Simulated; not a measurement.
# Be3Ca3Bi3, a composed functional: a self-consistent calculation at fixed positions

Program: an electronic-structure code (development build), plane waves with its own PAW datasets. The cell is a known structure type with other elements put in, at an estimated volume. It was generated, and needn't be a real material.

## Input

Lengths are in Å, energies in eV and positions fractional. Keys for the starting density, mixing and convergence are left out.

```yaml
crystal:
  lattice:
    - [7.612226, 0.0, 0.0]
    - [-3.806113, 6.592382, 0.0]
    - [0.0, 0.0, 3.767785]
  atoms:
    - { symbol: Be, position: [0.3333, 0.6667, 0.0] }
    - { symbol: Be, position: [0.6667, 0.3333, 0.0] }
    - { symbol: Ca, position: [0.605, 0.0, 0.5] }
    - { symbol: Ca, position: [0.395, 0.395, 0.5] }
    - { symbol: Ca, position: [0.0, 0.605, 0.5] }
    - { symbol: Bi, position: [0.26, 0.0, 0.0] }
    - { symbol: Bi, position: [0.74, 0.74, 0.0] }
    - { symbol: Bi, position: [0.0, 0.26, 0.0] }
    - { symbol: Be, position: [0.0, 0.0, 0.5] }
kpoints:
  mp_grid: { grid: [3, 3, 5], shift: [0.0, 0.0, 0.5] }
magnetization:
  spin_polarized: false
scf:
  occupations: { method: fermi_dirac }
  lower_state_search: "off"
hamiltonian:
  pseudopotentials: { kind: paw }
  xc: { exchange: r2scan, correlation: pbe }
basis:
  ecutwfc: 500
```

## Result

- Free energy: -42972.9729 eV per cell, -4774.7748 eV per atom (its zero depends on the PAW datasets)
- Energy extrapolated to zero smearing: -42972.9093 eV per cell
- Valence electrons: 81
- k-points at the start of the run: 12
- Spin: not polarised

Electrons near each atom are the smooth valence density's integral over a sphere (radii in Å: Be 1.31, Ca 1.40, Bi 1.40). The spheres may overlap, only waves up to 11 Å⁻¹ are summed, and the values aren't ionic charges.

| Atom | Electrons |
|---|---|
| Be 1 | 1.55 |
| Be 2 | 1.55 |
| Ca 3 | 8.52 |
| Ca 4 | 8.52 |
| Ca 5 | 8.52 |
| Bi 6 | 13.04 |
| Bi 7 | 13.04 |
| Bi 8 | 13.04 |
| Be 9 | 1.71 |

Long-wave Fourier components of the smooth valence density, as its integral over the cell times exp(-iG·r), in electrons:

| h k l | d, Å | Re | Im |
|---|---|---|---|
| 0 1 0 | 6.592 | 6.25 | 0.00 |
| 1 0 0 | 6.592 | 6.25 | 0.00 |
| 1 -1 0 | 6.592 | 6.25 | 0.00 |
| 1 1 0 | 3.806 | -17.0 | -6.39 |
| 1 -2 0 | 3.806 | -17.0 | -6.39 |
| 2 -1 0 | 3.806 | -17.0 | 6.39 |
| 0 0 1 | 3.768 | 10.1 | 0.00 |
| 0 2 0 | 3.296 | 0.27 | 0.00 |
| 2 0 0 | 3.296 | 0.27 | 0.00 |
| 2 -2 0 | 3.296 | 0.27 | 0.00 |
| 0 1 1 | 3.271 | 9.83 | 0.00 |
| 0 1 -1 | 3.271 | 9.83 | 0.00 |
| 1 0 1 | 3.271 | 9.83 | 0.00 |
| 1 0 -1 | 3.271 | 9.83 | 0.00 |

This state isn't known to be the ground state.
